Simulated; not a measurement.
# Ca2S2O8, r2SCAN: a self-consistent calculation at fixed positions

Program: an electronic-structure code (development build), plane waves with its own PAW datasets. The cell is disordered. It was generated, and needn't be a real material.

## Input

Lengths are in Å, energies in eV and positions fractional. Keys for the starting density, mixing and convergence are left out.

```yaml
crystal:
  lattice:
    - [6.088873, 0.39405, -0.555946]
    - [0.86638, 5.593021, -0.413907]
    - [1.020684, 0.236705, 5.10361]
  atoms:
    - { symbol: Ca, position: [0.318443, 0.274634, 0.893671] }
    - { symbol: Ca, position: [0.758058, 0.584484, 0.78635] }
    - { symbol: S, position: [0.182316, 0.543321, 0.408912] }
    - { symbol: S, position: [0.078096, 0.91708, 0.693465] }
    - { symbol: O, position: [0.591499, 0.197953, 0.289735] }
    - { symbol: O, position: [0.101859, 0.901551, 0.213531] }
    - { symbol: O, position: [0.221457, 0.141144, 0.394626] }
    - { symbol: O, position: [0.82384, 0.994999, 0.044564] }
    - { symbol: O, position: [0.495885, 0.93253, 0.503084] }
    - { symbol: O, position: [0.433193, 0.735739, 0.203901] }
    - { symbol: O, position: [0.739838, 0.132171, 0.60737] }
    - { symbol: O, position: [0.759573, 0.745155, 0.285535] }
kpoints:
  mp_grid: { grid: [3, 3, 4], shift: [0.0, 0.0, 0.0] }
magnetization:
  spin_polarized: false
scf:
  occupations: { method: cold, width: 0.0953 }
  lower_state_search: "off"
hamiltonian:
  pseudopotentials: { kind: paw }
  xc: r2scan
basis:
  ecutwfc: 500
```

## Result

- Free energy: -9974.1596 eV per cell, -831.1800 eV per atom (its zero depends on the PAW datasets)
- Energy extrapolated to zero smearing: -9974.1579 eV per cell
- Valence electrons: 80
- k-points at the start of the run: 19
- Spin: not polarised

Electrons near each atom are the smooth valence density's integral over a sphere (radii in Å: Ca 1.40, S 1.32, O 0.95). The spheres may overlap, only waves up to 11 Å⁻¹ are summed, and the values aren't ionic charges.

| Atom | Electrons |
|---|---|
| Ca 1 | 8.25 |
| Ca 2 | 8.23 |
| S 3 | 5.04 |
| S 4 | 4.99 |
| O 5 | 5.25 |
| O 6 | 5.27 |
| O 7 | 5.34 |
| O 8 | 5.26 |
| O 9 | 5.25 |
| O 10 | 5.28 |
| O 11 | 5.32 |
| O 12 | 5.28 |

Long-wave Fourier components of the smooth valence density, as the integral over the cell of the density times exp(-iG·r), in electrons:

| h k l | d, Å | Re | Im |
|---|---|---|---|
| 1 0 0 | 5.938 | -4.22 | 2.11 |
| 0 1 0 | 5.532 | 14.8 | 2.77 |
| 0 0 1 | 5.178 | -6.12 | -8.44 |
| 1 1 0 | 4.589 | -5.02 | 4.95 |
| 1 0 1 | 4.136 | -2.69 | 5.12 |
| 0 1 -1 | 3.822 | -11.7 | 7.68 |
| 0 1 1 | 3.740 | 2.78 | -6.61 |
| 1 0 -1 | 3.704 | 7.63 | -2.21 |
| 1 -1 0 | 3.661 | 7.99 | -4.34 |
| 1 1 1 | 3.556 | 4.90 | -0.58 |
| 1 1 -1 | 3.325 | 1.38 | 6.05 |
| 1 -1 1 | 3.113 | 15.3 | 1.13 |
| 2 0 0 | 2.969 | -14.5 | -1.74 |
| 2 1 0 | 2.899 | 3.67 | 3.02 |

This state isn't known to be the ground state.
